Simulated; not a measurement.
# I6Ru2, PBE: a self-consistent calculation at fixed positions

Program: an electronic-structure code (development build), plane waves with its own PAW datasets. The cell is a known structure type with other elements put in, at an estimated volume. It was generated, and needn't be a real material.

## Input

Lengths are in Å, energies in eV and positions fractional. Keys for the starting density, mixing and convergence are left out.

```yaml
crystal:
  lattice:
    - [7.293256, 0.0, 0.0]
    - [-3.646628, 6.316146, 0.0]
    - [0.0, 0.0, 7.81469]
  atoms:
    - { symbol: I, position: [0.3333, 0.0, 0.25] }
    - { symbol: I, position: [0.3333, 0.3333, 0.75] }
    - { symbol: I, position: [0.0, 0.3333, 0.25] }
    - { symbol: I, position: [0.6667, 0.0, 0.75] }
    - { symbol: I, position: [0.6667, 0.6667, 0.25] }
    - { symbol: I, position: [0.0, 0.6667, 0.75] }
    - { symbol: Ru, position: [0.3333, 0.6667, 0.25] }
    - { symbol: Ru, position: [0.6666, 0.3333, 0.75] }
kpoints:
  mp_grid: { grid: [3, 3, 3], shift: [0.0, 0.0, 0.5] }
magnetization:
  spin_polarized: false
scf:
  occupations: { method: fermi_dirac }
  lower_state_search: "off"
hamiltonian:
  pseudopotentials: { kind: paw }
  xc: pbe
basis:
  ecutwfc: 420
```

## Result

- Free energy: -56830.5323 eV per cell, -7103.8165 eV per atom (its zero depends on the PAW datasets)
- Energy extrapolated to zero smearing: -56830.2396 eV per cell
- Valence electrons: 134
- k-points at the start of the run: 10
- Spin: not polarised

Electrons near each atom are the smooth valence density's integral over a sphere (radii in Å: I 1.40, Ru 1.40). The spheres may overlap, only waves up to 11 Å⁻¹ are summed, and the values aren't ionic charges.

| Atom | Electrons |
|---|---|
| I 1 | 15.11 |
| I 2 | 15.11 |
| I 3 | 15.11 |
| I 4 | 15.11 |
| I 5 | 15.11 |
| I 6 | 15.11 |
| Ru 7 | 15.19 |
| Ru 8 | 15.19 |

Long-wave Fourier components of the smooth valence density, as the integral over the cell of the density times exp(-iG·r), in electrons:

| h k l | d, Å | Re | Im |
|---|---|---|---|
| 0 1 0 | 6.316 | -14.1 | 0.00 |
| 1 0 0 | 6.316 | -14.1 | 0.00 |
| 1 -1 0 | 6.316 | -14.1 | 0.00 |
| 0 1 1 | 4.912 | 22.6 | 0.00 |
| 0 1 -1 | 4.912 | -22.6 | 0.00 |
| 1 0 1 | 4.912 | -22.6 | -0.01 |
| 1 0 -1 | 4.912 | 22.6 | 0.01 |
| 1 -1 1 | 4.912 | 22.6 | 0.01 |
| 1 -1 -1 | 4.912 | -22.6 | -0.01 |
| 0 0 2 | 3.907 | -95.6 | 0.00 |
| 1 1 0 | 3.647 | -12.6 | 0.01 |
| 1 -2 0 | 3.647 | -12.6 | 0.01 |
| 2 -1 0 | 3.647 | -12.6 | 0.01 |
| 0 1 2 | 3.323 | 10.4 | 0.00 |

This state isn't known to be the ground state.
